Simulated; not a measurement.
# Bi4Ba4S16B4F, PBE: a self-consistent calculation at fixed positions

Program: an electronic-structure code (development build), plane waves with its own PAW datasets. The cell is a crystal's, with a point defect. It was generated, and needn't be a real material.

## Input

Lengths are in Å, energies in eV and positions fractional. Keys for the starting density, mixing and convergence are left out.

```yaml
crystal:
  lattice:
    - [7.595901, 9.606479, -0.010228]
    - [7.643447, -3.240195, 0.01796]
    - [1.537515, 0.010922, -7.561882]
  atoms:
    - { symbol: Bi, position: [0.243826, 0.663041, 0.280761] }
    - { symbol: Bi, position: [0.722278, 0.159008, 0.254122] }
    - { symbol: Bi, position: [0.268656, 0.828614, 0.741546] }
    - { symbol: Bi, position: [0.772499, 0.32882, 0.737551] }
    - { symbol: Ba, position: [0.40311, 0.222761, 0.69047] }
    - { symbol: Ba, position: [0.897087, 0.729086, 0.670249] }
    - { symbol: Ba, position: [0.103292, 0.274735, 0.291658] }
    - { symbol: Ba, position: [0.597815, 0.77564, 0.294143] }
    - { symbol: S, position: [0.180259, 0.505278, 0.538209] }
    - { symbol: S, position: [0.671512, 0.002611, 0.549898] }
    - { symbol: S, position: [0.342125, 0.990946, 0.453005] }
    - { symbol: S, position: [0.822262, 0.50315, 0.430478] }
    - { symbol: S, position: [0.478243, 0.457264, 0.334817] }
    - { symbol: S, position: [0.981278, 0.956117, 0.321562] }
    - { symbol: S, position: [0.013509, 0.059395, 0.685313] }
    - { symbol: S, position: [0.5262, 0.549094, 0.682033] }
    - { symbol: S, position: [0.313713, 0.411789, 0.084553] }
    - { symbol: S, position: [0.820498, 0.920495, 0.067979] }
    - { symbol: S, position: [0.448361, 0.814667, 0.925307] }
    - { symbol: S, position: [0.945794, 0.348414, 0.924142] }
    - { symbol: S, position: [0.190977, 0.087715, 0.936447] }
    - { symbol: S, position: [0.692707, 0.589271, 0.924371] }
    - { symbol: S, position: [0.062334, 0.67474, 0.055049] }
    - { symbol: S, position: [0.550177, 0.169584, 0.063049] }
    - { symbol: B, position: [0.464147, 0.33561, 0.179641] }
    - { symbol: B, position: [0.94333, 0.832016, 0.168098] }
    - { symbol: B, position: [0.045347, 0.166696, 0.853359] }
    - { symbol: B, position: [0.545829, 0.653726, 0.846666] }
    - { symbol: F, position: [0.847381, 0.11816, 0.483208] }
kpoints:
  mp_grid: { grid: [2, 3, 3], shift: [0.0, 0.5, 0.5] }
magnetization:
  spin_polarized: false
scf:
  occupations: { method: fermi_dirac }
  lower_state_search: "off"
hamiltonian:
  pseudopotentials: { kind: paw }
  xc: pbe
basis:
  ecutwfc: 420
```

## Result

- Free energy: -89271.7577 eV per cell, -3078.3365 eV per atom (its zero depends on the PAW datasets)
- Energy extrapolated to zero smearing: -89271.6678 eV per cell
- Valence electrons: 215
- k-points at the start of the run: 10
- Spin: not polarised

Electrons near each atom are the smooth valence density's integral over a sphere (radii in Å: Bi 1.40, Ba 1.40, S 1.32, B 1.15, F 0.96). The spheres may overlap, only waves up to 11 Å⁻¹ are summed, and the values aren't ionic charges.

| Atom | Electrons |
|---|---|
| Bi 1 | 12.76 |
| Bi 2 | 12.73 |
| Bi 3 | 12.63 |
| Bi 4 | 12.61 |
| Ba 5 | 7.31 |
| Ba 6 | 7.31 |
| Ba 7 | 7.30 |
| Ba 8 | 7.31 |
| S 9 | 5.37 |
| S 10 | 5.27 |
| S 11 | 5.24 |
| S 12 | 5.21 |
| S 13 | 5.55 |
| S 14 | 5.36 |
| S 15 | 5.42 |
| S 16 | 5.54 |
| S 17 | 5.37 |
| S 18 | 5.62 |
| S 19 | 5.61 |
| S 20 | 5.48 |
| S 21 | 5.42 |
| S 22 | 5.44 |
| S 23 | 5.32 |
| S 24 | 5.50 |
| B 25 | 3.24 |
| B 26 | 3.29 |
| B 27 | 3.23 |
| B 28 | 3.58 |
| F 29 | 6.65 |

Long-wave Fourier components of the smooth valence density, as the integral over the cell of the density times exp(-iG·r), in electrons:

| h k l | d, Å | Re | Im |
|---|---|---|---|
| 1 0 0 | 11.770 | 1.18 | 5.97 |
| 0 1 0 | 7.910 | 4.52 | -3.78 |
| 0 0 1 | 7.564 | -8.34 | -1.80 |
| 1 1 0 | 7.481 | 31.6 | 2.18 |
| 1 0 1 | 6.614 | -2.83 | -3.28 |
| 1 0 -1 | 6.139 | -2.38 | -5.55 |
| 0 1 1 | 5.944 | -4.30 | 1.87 |
| 1 1 1 | 5.939 | 30.3 | -3.30 |
| 1 -1 0 | 5.920 | -14.8 | 9.02 |
| 2 0 0 | 5.885 | -23.6 | 8.30 |
| 2 1 0 | 5.408 | 1.42 | 3.81 |
| 0 1 -1 | 5.089 | -2.91 | 2.73 |
| 1 1 -1 | 4.860 | -40.3 | -4.70 |
| 2 0 1 | 4.841 | -7.99 | -7.52 |

This state isn't known to be the ground state.
